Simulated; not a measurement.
# Au4Cs4O4, a composed functional: a self-consistent calculation at fixed positions

Program: an electronic-structure code (development build), plane waves with its own PAW datasets. The cell matches entry 8101136 of the Crystallography Open Database, at 1.019 times its volume per atom.

## Input

Lengths are in Å, energies in eV and positions fractional. Keys for the starting density, mixing and convergence are left out.

```yaml
crystal:
  lattice:
    - [0.0, 0.0, 6.216047]
    - [5.114179, -5.114179, 3.108024]
    - [5.114179, 5.114179, -3.108024]
  atoms:
    - { symbol: Au, position: [0.1464, 0.0, 0.2928] }
    - { symbol: Au, position: [0.1464, 0.7072, 0.0] }
    - { symbol: Au, position: [0.8536, 0.0, 0.7072] }
    - { symbol: Au, position: [0.8536, 0.2928, 0.0] }
    - { symbol: Cs, position: [0.5, 0.7007, 0.7007] }
    - { symbol: Cs, position: [0.2007, 0.2993, 0.7007] }
    - { symbol: Cs, position: [0.5, 0.2993, 0.2993] }
    - { symbol: Cs, position: [0.7993, 0.7007, 0.2993] }
    - { symbol: O, position: [0.0, 0.292, 0.292] }
    - { symbol: O, position: [0.292, 0.708, 0.292] }
    - { symbol: O, position: [0.0, 0.708, 0.708] }
    - { symbol: O, position: [0.708, 0.292, 0.708] }
kpoints:
  mp_grid: { grid: [4, 3, 3], shift: [0.0, 0.5, 0.5] }
magnetization:
  spin_polarized: false
scf:
  occupations: { method: fermi_dirac }
  lower_state_search: "off"
hamiltonian:
  pseudopotentials: { kind: paw }
  xc: { exchange: r2scan, correlation: pbesol }
basis:
  ecutwfc: 500
```

## Result

- Free energy: -77773.9668 eV per cell, -6481.1639 eV per atom (its zero depends on the PAW datasets)
- Energy extrapolated to zero smearing: -77773.9668 eV per cell
- Valence electrons: 136
- k-points at the start of the run: 14
- Spin: not polarised

Electrons near each atom are the smooth valence density's integral over a sphere (radii in Å: Au 1.40, Cs 1.40, O 0.95). The spheres may overlap, only waves up to 11 Å⁻¹ are summed, and the values aren't ionic charges.

| Atom | Electrons |
|---|---|
| Au 1 | 17.86 |
| Au 2 | 17.86 |
| Au 3 | 17.86 |
| Au 4 | 17.86 |
| Cs 5 | 6.70 |
| Cs 6 | 6.70 |
| Cs 7 | 6.70 |
| Cs 8 | 6.70 |
| O 9 | 5.61 |
| O 10 | 5.61 |
| O 11 | 5.61 |
| O 12 | 5.61 |

Long-wave Fourier components of the smooth valence density, as the integral over the cell of the density times exp(-iG·r), in electrons:

| h k l | d, Å | Re | Im |
|---|---|---|---|
| 0 0 1 | 7.232 | 10.5 | 0.00 |
| 0 1 0 | 7.232 | 10.5 | 0.00 |
| 1 0 0 | 5.312 | 39.0 | 0.00 |
| 1 0 -1 | 5.312 | 39.0 | 0.00 |
| 1 1 0 | 5.312 | 39.0 | 0.00 |
| 1 1 -1 | 5.312 | 39.0 | 0.00 |
| 0 1 -1 | 5.114 | -13.3 | 0.00 |
| 0 1 1 | 5.114 | -13.3 | 0.00 |
| 1 0 1 | 3.684 | -10.6 | 0.00 |
| 1 0 -2 | 3.684 | -10.6 | 0.00 |
| 1 1 1 | 3.684 | -10.6 | 0.00 |
| 1 1 -2 | 3.684 | -10.6 | 0.00 |
| 1 2 0 | 3.684 | -10.6 | 0.00 |
| 1 2 -1 | 3.684 | -10.6 | 0.00 |

This state isn't known to be the ground state.
